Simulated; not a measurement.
# Mo3Sn12, r2SCAN +U: a self-consistent calculation at fixed positions

Program: an electronic-structure code (development build), plane waves with its own PAW datasets. The cell is a known structure type with other elements put in, then strained and with its atoms displaced. It was generated, and needn't be a real material.

## Input

Lengths are in Å, energies in eV and positions fractional. Keys for the starting density, mixing and convergence are left out.

```yaml
crystal:
  lattice:
    - [6.230879, -0.007702, 0.007336]
    - [3.128441, -10.550772, 0.004112]
    - [1.102903, -0.001116, -6.081056]
  atoms:
    - { symbol: Mo, position: [0.264165, 0.286292, 0.182834] }
    - { symbol: Mo, position: [0.57535, 0.732399, 0.187576] }
    - { symbol: Sn, position: [0.246632, 0.997125, 0.02998] }
    - { symbol: Mo, position: [0.75859, 0.005738, 0.82708] }
    - { symbol: Sn, position: [0.614468, 0.004378, 0.368394] }
    - { symbol: Sn, position: [0.780067, 0.225126, 0.05681] }
    - { symbol: Sn, position: [0.081372, 0.760844, 0.041485] }
    - { symbol: Sn, position: [0.436303, 0.251146, 0.707122] }
    - { symbol: Sn, position: [0.708742, 0.734548, 0.686705] }
    - { symbol: Sn, position: [0.040726, 0.145699, 0.538497] }
    - { symbol: Sn, position: [0.147829, 0.865485, 0.530524] }
    - { symbol: Sn, position: [0.844811, 0.462785, 0.426754] }
    - { symbol: Sn, position: [0.333787, 0.527294, 0.43012] }
    - { symbol: Sn, position: [0.006621, 0.477635, 0.930461] }
    - { symbol: Sn, position: [0.509774, 0.506278, 0.937809] }
kpoints:
  mp_grid: { grid: [3, 2, 3], shift: [0.5, 0.5, 0.0] }
magnetization:
  spin_polarized: false
scf:
  occupations: { method: fermi_dirac, width: 0.0356 }
  lower_state_search: "off"
hamiltonian:
  pseudopotentials: { kind: paw }
  xc: r2scan
  hubbard:
    projectors: all-electron-ortho-atomic
    sites: [{ species: Mo, l: d, u_eff: 1.46 }]
basis:
  ecutwfc: 500
```

## Result

- Free energy: -87352.4477 eV per cell, -5823.4965 eV per atom (its zero depends on the PAW datasets)
- Energy extrapolated to zero smearing: -87352.4236 eV per cell
- Valence electrons: 210
- k-points at the start of the run: 9
- Spin: not polarised

Electrons near each atom are the smooth valence density's integral over a sphere (radii in Å: Mo 1.40, Sn 1.40). The spheres may overlap, only waves up to 11 Å⁻¹ are summed, and the values aren't ionic charges.

| Atom | Electrons |
|---|---|
| Mo 1 | 12.32 |
| Mo 2 | 12.20 |
| Sn 3 | 12.10 |
| Mo 4 | 12.33 |
| Sn 5 | 12.07 |
| Sn 6 | 12.16 |
| Sn 7 | 12.11 |
| Sn 8 | 12.14 |
| Sn 9 | 12.07 |
| Sn 10 | 12.16 |
| Sn 11 | 12.17 |
| Sn 12 | 12.14 |
| Sn 13 | 12.12 |
| Sn 14 | 12.19 |
| Sn 15 | 12.18 |

Eigenvalues of the Hubbard occupation matrices (for one spin):

- Mo 1 4d: 0.45 0.45 0.57 0.62 0.65
- Mo 2 4d: 0.43 0.45 0.55 0.61 0.67
- Mo 4 4d: 0.46 0.50 0.56 0.59 0.63

Long-wave Fourier components of the smooth valence density, as its integral over the cell times exp(-iG·r), in electrons:

| h k l | d, Å | Re | Im |
|---|---|---|---|
| 0 1 0 | 10.547 | 1.40 | -3.01 |
| 0 0 1 | 6.082 | 10.6 | -2.70 |
| 1 1 0 | 5.892 | -0.06 | 0.70 |
| 1 0 0 | 5.885 | -1.73 | 1.34 |
| 0 2 0 | 5.273 | 7.06 | 1.38 |
| 0 1 -1 | 5.269 | -5.47 | -5.75 |
| 0 1 1 | 5.269 | -4.00 | 3.84 |
| 1 1 1 | 4.646 | -9.60 | 6.40 |
| 1 0 1 | 4.642 | -12.9 | 5.35 |
| 1 2 0 | 4.627 | 13.0 | 9.91 |
| 1 -1 0 | 4.616 | 10.8 | 3.54 |
| 0 2 -1 | 3.985 | -9.98 | -1.74 |
| 0 2 1 | 3.984 | -3.28 | 3.52 |
| 1 2 1 | 3.946 | 7.65 | 4.19 |

This state isn't known to be the ground state.
